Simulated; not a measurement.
# AsIn2O6Dy, r2SCAN: a self-consistent calculation at fixed positions

Program: an electronic-structure code (development build), plane waves with its own PAW datasets. The cell is a known structure type with other elements put in, at an estimated volume. It was generated, and needn't be a real material.

## Input

Lengths are in Å, energies in eV and positions fractional. Keys for the starting density, mixing and convergence are left out.

```yaml
crystal:
  lattice:
    - [0.0, 3.976427, 3.976427]
    - [3.976427, 0.0, 3.976427]
    - [3.976427, 3.976427, 0.0]
  atoms:
    - { symbol: As, position: [0.0, 0.0, 0.0] }
    - { symbol: In, position: [0.25, 0.25, 0.25] }
    - { symbol: In, position: [0.75, 0.75, 0.75] }
    - { symbol: O, position: [0.765, 0.235, 0.235] }
    - { symbol: O, position: [0.235, 0.765, 0.235] }
    - { symbol: O, position: [0.235, 0.765, 0.765] }
    - { symbol: O, position: [0.765, 0.235, 0.765] }
    - { symbol: O, position: [0.235, 0.235, 0.765] }
    - { symbol: O, position: [0.765, 0.765, 0.235] }
    - { symbol: Dy, position: [0.5, 0.5, 0.5] }
kpoints:
  mp_grid: { grid: [4, 4, 4], shift: [0.0, 0.0, 0.0] }
magnetization:
  spin_polarized: false
scf:
  occupations: { method: fermi_dirac, width: 0.0629 }
  lower_state_search: standard
hamiltonian:
  pseudopotentials: { kind: paw }
  xc: r2scan
basis:
  ecutwfc: 500
```

## Result

- Free energy: -30113.2536 eV per cell, -3011.3254 eV per atom (its zero depends on the PAW datasets)
- Energy extrapolated to zero smearing: -30113.1887 eV per cell
- Valence electrons: 97
- k-points at the start of the run: 36 (the crystal's symmetry wasn't imposed)
- Spin: not polarised

Electrons near each atom are the smooth valence density's integral over a sphere (radii in Å: As 1.40, In 1.40, O 0.95, Dy 1.40). The spheres may overlap, only waves up to 11 Å⁻¹ are summed, and the values aren't ionic charges.

| Atom | Electrons |
|---|---|
| As 1 | 15.72 |
| In 2 | 11.11 |
| In 3 | 11.11 |
| O 4 | 5.74 |
| O 5 | 5.74 |
| O 6 | 5.74 |
| O 7 | 5.74 |
| O 8 | 5.74 |
| O 9 | 5.74 |
| Dy 10 | 18.40 |

Long-wave Fourier components of the smooth valence density, as its integral over the cell times exp(-iG·r), in electrons:

| h k l | d, Å | Re | Im |
|---|---|---|---|
| 0 1 0 | 4.592 | -0.78 | 0.00 |
| 1 0 0 | 4.592 | -0.77 | 0.00 |
| 1 1 1 | 4.592 | -0.77 | 0.00 |
| 0 0 1 | 4.592 | -0.77 | 0.00 |
| 1 1 0 | 3.976 | 18.4 | 0.00 |
| 0 1 1 | 3.976 | 18.4 | 0.00 |
| 1 0 1 | 3.976 | 18.4 | 0.00 |
| 1 -1 0 | 2.812 | 27.2 | 0.00 |
| 1 2 1 | 2.812 | 27.2 | 0.00 |
| 2 1 1 | 2.812 | 27.1 | 0.00 |
| 0 1 -1 | 2.812 | 27.2 | 0.00 |
| 1 0 -1 | 2.812 | 27.1 | 0.00 |
| 1 1 2 | 2.812 | 27.1 | 0.00 |
| 1 2 0 | 2.398 | -2.75 | 0.00 |

This state isn't known to be the ground state.
